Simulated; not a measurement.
# Pb4Pt2, PBE with spin-orbit coupling: a self-consistent calculation at fixed positions

Program: an electronic-structure code (development build), plane waves with its own PAW datasets. The cell is a known structure type with other elements put in, at an estimated volume. It was generated, and needn't be a real material.

## Input

Lengths are in Å, energies in eV and positions fractional. Keys for the starting density, mixing and convergence are left out.

```yaml
crystal:
  lattice:
    - [-3.417294, 3.417294, 2.910363]
    - [3.417294, -3.417294, 2.910363]
    - [3.417294, 3.417294, -2.910363]
  atoms:
    - { symbol: Pb, position: [0.658, 0.158, 0.816] }
    - { symbol: Pb, position: [0.158, 0.342, 0.5] }
    - { symbol: Pb, position: [0.342, 0.842, 0.184] }
    - { symbol: Pb, position: [0.842, 0.658, 0.5] }
    - { symbol: Pt, position: [0.25, 0.25, 0.0] }
    - { symbol: Pt, position: [0.75, 0.75, 0.0] }
kpoints:
  mp_grid: { grid: [4, 4, 4], shift: [0.5, 0.5, 0.5] }
magnetization:
  noncollinear: true
  spin_orbit: true
scf:
  occupations: { method: cold, width: 0.0313 }
hamiltonian:
  pseudopotentials: { kind: paw_fr }
  xc: pbe
basis:
  ecutwfc: 420
```

## Result

- Free energy: -72895.8074 eV per cell, -12149.3012 eV per atom (its zero depends on the PAW datasets)
- Energy extrapolated to zero smearing: -72895.8077 eV per cell
- Valence electrons: 92
- k-points at the start of the run: 11
- Spin: spinor wavefunctions, with every site's spin moment under 0.01 μB

Electrons near each atom are the smooth valence density's integral over a sphere (radii in Å: Pb 1.40, Pt 1.40). The spheres may overlap, only waves up to 11 Å⁻¹ are summed, and the values aren't ionic charges.

| Atom | Electrons |
|---|---|
| Pb 1 | 12.10 |
| Pb 2 | 12.10 |
| Pb 3 | 12.10 |
| Pb 4 | 12.10 |
| Pt 5 | 16.94 |
| Pt 6 | 16.94 |

Long-wave Fourier components of the smooth valence density, as its integral over the cell times exp(-iG·r), in electrons:

| h k l | d, Å | Re | Im |
|---|---|---|---|
| 0 0 1 | 4.833 | 16.6 | 0.00 |
| 1 -1 0 | 4.833 | 16.6 | 0.00 |
| 1 -1 1 | 3.417 | 10.6 | 0.00 |
| 1 -1 -1 | 3.417 | 10.6 | 0.00 |
| 1 1 -1 | 2.910 | 7.86 | 0.00 |
| 0 1 -2 | 2.706 | -20.5 | 0.00 |
| 1 0 1 | 2.706 | -20.5 | 0.00 |
| 0 1 1 | 2.706 | 20.5 | 0.00 |
| 1 0 -2 | 2.706 | 20.5 | 0.00 |
| 1 -2 0 | 2.706 | -20.5 | 0.00 |
| 1 -2 1 | 2.706 | 20.5 | 0.00 |
| 2 -1 0 | 2.706 | 20.5 | 0.00 |
| 2 -1 -1 | 2.706 | -20.5 | 0.00 |
| 0 2 -1 | 2.493 | -25.0 | 0.00 |

This state isn't known to be the ground state.
